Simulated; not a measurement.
# TiO, HSE06: a self-consistent calculation at fixed positions

Program: an electronic-structure code (development build), plane waves with its own PAW datasets. The cell is a known structure type with other elements put in, at an estimated volume. It was generated, and needn't be a real material.

## Input

Lengths are in Å, energies in eV and positions fractional. Keys for the starting density, mixing and convergence are left out.

```yaml
crystal:
  lattice:
    - [0.0, 2.107254, 2.107254]
    - [2.107254, 0.0, 2.107254]
    - [2.107254, 2.107254, 0.0]
  atoms:
    - { symbol: Ti, position: [0.0, 0.0, 0.0], spin: 1.0 }
    - { symbol: O, position: [0.5, 0.5, 0.5], spin: 0.0 }
kpoints:
  mp_grid: { grid: [7, 7, 7], shift: [0, 0, 0] }
magnetization:
  spin_polarized: true
scf:
  occupations: { method: cold, width: 0.0625 }
hamiltonian:
  pseudopotentials: { kind: paw }
  xc: hse06
basis:
  ecutwfc: 420
```

## Result

- Free energy: -3068.2907 eV per cell, -1534.1453 eV per atom (its zero depends on the PAW datasets)
- Energy extrapolated to zero smearing: -3068.2906 eV per cell
- Valence electrons: 18
- k-points at the start of the run: 20
- Spin: collinear
- Total spin moment of the cell: about -0.2 μB

Electrons near each atom are the smooth valence density's integral over a sphere (radii in Å: Ti 1.40, O 0.95). The spheres may overlap, only waves up to 11 Å⁻¹ are summed, and the values aren't ionic charges. The spin moments are the program's own, from other spheres that don't overlap.

| Atom | Electrons | Spin moment, μB |
|---|---|---|
| Ti 1 | 11.57 | -0.15 |
| O 2 | 5.87 | -0.01 |

Long-wave Fourier components of the smooth valence density, as its integral over the cell times exp(-iG·r), in electrons:

| h k l | d, Å | Re | Im |
|---|---|---|---|
| 0 0 1 | 2.433 | 2.30 | 0.00 |
| 0 1 0 | 2.433 | 2.25 | 0.00 |
| 1 0 0 | 2.433 | 2.30 | 0.00 |
| 1 1 1 | 2.433 | 2.30 | 0.00 |
| 0 1 1 | 2.107 | 8.42 | 0.00 |
| 1 0 1 | 2.107 | 8.42 | 0.00 |
| 1 1 0 | 2.107 | 8.42 | 0.00 |
| 0 1 -1 | 1.490 | 4.69 | 0.00 |
| 1 0 -1 | 1.490 | 4.79 | 0.00 |
| 1 1 2 | 1.490 | 4.79 | 0.00 |
| 1 2 1 | 1.490 | 4.69 | 0.00 |
| 1 -1 0 | 1.490 | 4.69 | 0.00 |
| 2 1 1 | 1.490 | 4.79 | 0.00 |
| 0 1 2 | 1.271 | 0.83 | 0.00 |

This state isn't known to be the ground state. A hybrid can settle in a wrong state on a partly filled d or f shell, so these values are doubtful.
